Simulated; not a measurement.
# Ru6Ge2N2, PBE: a self-consistent calculation at fixed positions

Program: an electronic-structure code (development build), plane waves with its own PAW datasets. The cell is a known structure type with other elements put in, then strained and with its atoms displaced. It was generated, and needn't be a real material.

## Input

Lengths are in Å, energies in eV and positions fractional. Keys for the starting density, mixing and convergence are left out.

```yaml
crystal:
  lattice:
    - [5.67833, 0.00731, 0.085772]
    - [0.00731, 5.599504, -0.023695]
    - [0.064022, -0.017686, 4.195851]
  atoms:
    - { symbol: Ru, position: [0.19407, 0.736291, 0.025573] }
    - { symbol: Ru, position: [0.73894, 0.835769, 0.901209] }
    - { symbol: Ru, position: [0.791678, 0.264168, 0.044541] }
    - { symbol: Ru, position: [0.263622, 0.197894, 0.954991] }
    - { symbol: Ge, position: [0.008961, 0.529352, 0.481137] }
    - { symbol: Ge, position: [0.486407, 0.004985, 0.394056] }
    - { symbol: Ru, position: [0.04037, 0.971913, 0.502869] }
    - { symbol: Ru, position: [0.510838, 0.471667, 0.574574] }
    - { symbol: "N", position: [0.968485, 0.995758, 0.012603] }
    - { symbol: "N", position: [0.524769, 0.508256, 0.018564] }
kpoints:
  mp_grid: { grid: [3, 3, 4], shift: [0.0, 0.0, 0.0] }
magnetization:
  spin_polarized: false
scf:
  occupations: { method: gaussian, width: 0.0391 }
  lower_state_search: "off"
hamiltonian:
  pseudopotentials: { kind: paw }
  xc: pbe
basis:
  ecutwfc: 420
```

## Result

- Free energy: -44623.9799 eV per cell, -4462.3980 eV per atom (its zero depends on the PAW datasets)
- Energy extrapolated to zero smearing: -44623.9779 eV per cell
- Valence electrons: 134
- k-points at the start of the run: 19
- Spin: not polarised

Electrons near each atom are the smooth valence density's integral over a sphere (radii in Å: Ru 1.40, Ge 1.40, N 1.02). The spheres may overlap, only waves up to 11 Å⁻¹ are summed, and the values aren't ionic charges.

| Atom | Electrons |
|---|---|
| Ru 1 | 15.54 |
| Ru 2 | 16.12 |
| Ru 3 | 15.77 |
| Ru 4 | 15.39 |
| Ge 5 | 13.04 |
| Ge 6 | 13.10 |
| Ru 7 | 15.58 |
| Ru 8 | 15.37 |
| N 9 | 5.80 |
| N 10 | 4.97 |

Long-wave Fourier components of the smooth valence density, as its integral over the cell times exp(-iG·r), in electrons:

| h k l | d, Å | Re | Im |
|---|---|---|---|
| 1 0 0 | 5.676 | 5.73 | -2.33 |
| 0 1 0 | 5.599 | 9.26 | 0.97 |
| 0 0 1 | 4.194 | 10.0 | 1.83 |
| 1 1 0 | 3.992 | 9.12 | 6.01 |
| 1 -1 0 | 3.981 | 5.36 | -9.38 |
| 1 0 1 | 3.423 | -0.95 | 1.57 |
| 0 1 -1 | 3.371 | 9.53 | 1.49 |
| 0 1 1 | 3.343 | 3.87 | -8.47 |
| 1 0 -1 | 3.325 | 4.51 | 4.41 |
| 1 -1 1 | 2.928 | 1.29 | 29.8 |
| 1 1 1 | 2.914 | 3.65 | -0.34 |
| 1 1 -1 | 2.870 | 8.95 | 0.58 |
| 1 -1 -1 | 2.849 | 4.75 | -13.1 |
| 2 0 0 | 2.838 | 8.22 | -5.99 |

This state isn't known to be the ground state.
